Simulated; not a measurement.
# NiSnF6, a composed functional: a self-consistent calculation at fixed positions

Program: an electronic-structure code (development build), plane waves with its own PAW datasets. The cell is disordered. It was generated, and needn't be a real material.

## Input

Lengths are in Å, energies in eV and positions fractional. Keys for the starting density, mixing and convergence are left out.

```yaml
crystal:
  lattice:
    - [5.911554, 0.136228, 0.740036]
    - [0.205029, 5.894202, -1.681077]
    - [-0.029946, 0.266659, 3.39047]
  atoms:
    - { symbol: Ni, position: [0.632656, 0.351691, 0.688297] }
    - { symbol: Sn, position: [0.701093, 0.862799, 0.092772] }
    - { symbol: F, position: [0.177325, 0.912948, 0.946484] }
    - { symbol: F, position: [0.324263, 0.51803, 0.295078] }
    - { symbol: F, position: [0.312584, 0.102583, 0.432] }
    - { symbol: F, position: [0.106916, 0.390921, 0.708577] }
    - { symbol: F, position: [0.958547, 0.53282, 0.289154] }
    - { symbol: F, position: [0.979621, 0.074668, 0.616045] }
kpoints:
  mp_grid: { grid: [3, 3, 5], shift: [0.0, 0.0, 0.5] }
magnetization:
  spin_polarized: false
scf:
  occupations: { method: methfessel_paxton, width: 0.0143 }
  lower_state_search: "off"
hamiltonian:
  pseudopotentials: { kind: paw }
  xc: { exchange: { b88: 0.58, rpw86: 0.42 }, correlation: pbesol }
basis:
  ecutwfc: 420
```

## Result

- Free energy: -16792.0712 eV per cell, -2099.0089 eV per atom (its zero depends on the PAW datasets)
- Energy extrapolated to zero smearing: -16792.0712 eV per cell
- Valence electrons: 74
- k-points at the start of the run: 23
- Spin: not polarised

Electrons near each atom are the smooth valence density's integral over a sphere (radii in Å: Ni 1.38, Sn 1.40, F 0.96). The spheres may overlap, only waves up to 11 Å⁻¹ are summed, and the values aren't ionic charges.

| Atom | Electrons |
|---|---|
| Ni 1 | 16.64 |
| Sn 2 | 11.75 |
| F 3 | 6.43 |
| F 4 | 6.45 |
| F 5 | 6.45 |
| F 6 | 6.37 |
| F 7 | 6.47 |
| F 8 | 6.49 |

Long-wave Fourier components of the smooth valence density, as the integral over the cell of the density times exp(-iG·r), in electrons:

| h k l | d, Å | Re | Im |
|---|---|---|---|
| 0 1 0 | 6.005 | -3.56 | -9.91 |
| 1 0 0 | 5.912 | 1.00 | 3.53 |
| 1 1 0 | 4.312 | 2.75 | 1.70 |
| 1 -1 0 | 4.120 | 3.65 | -6.08 |
| 0 0 1 | 3.308 | -6.46 | 5.95 |
| 0 1 -1 | 3.182 | -9.77 | 18.7 |
| 1 0 1 | 3.052 | -6.14 | 3.37 |
| 0 2 0 | 3.002 | 13.2 | 17.9 |
| 2 0 0 | 2.956 | -7.03 | -15.1 |
| 1 -1 1 | 2.920 | 11.4 | 5.12 |
| 1 0 -1 | 2.746 | 5.87 | 4.06 |
| 1 2 0 | 2.728 | -4.14 | -18.9 |
| 2 1 0 | 2.701 | -12.7 | -2.75 |
| 1 1 -1 | 2.697 | -9.58 | -17.5 |

This state isn't known to be the ground state. Spin polarisation was switched off, and a magnetic state may lie much lower.
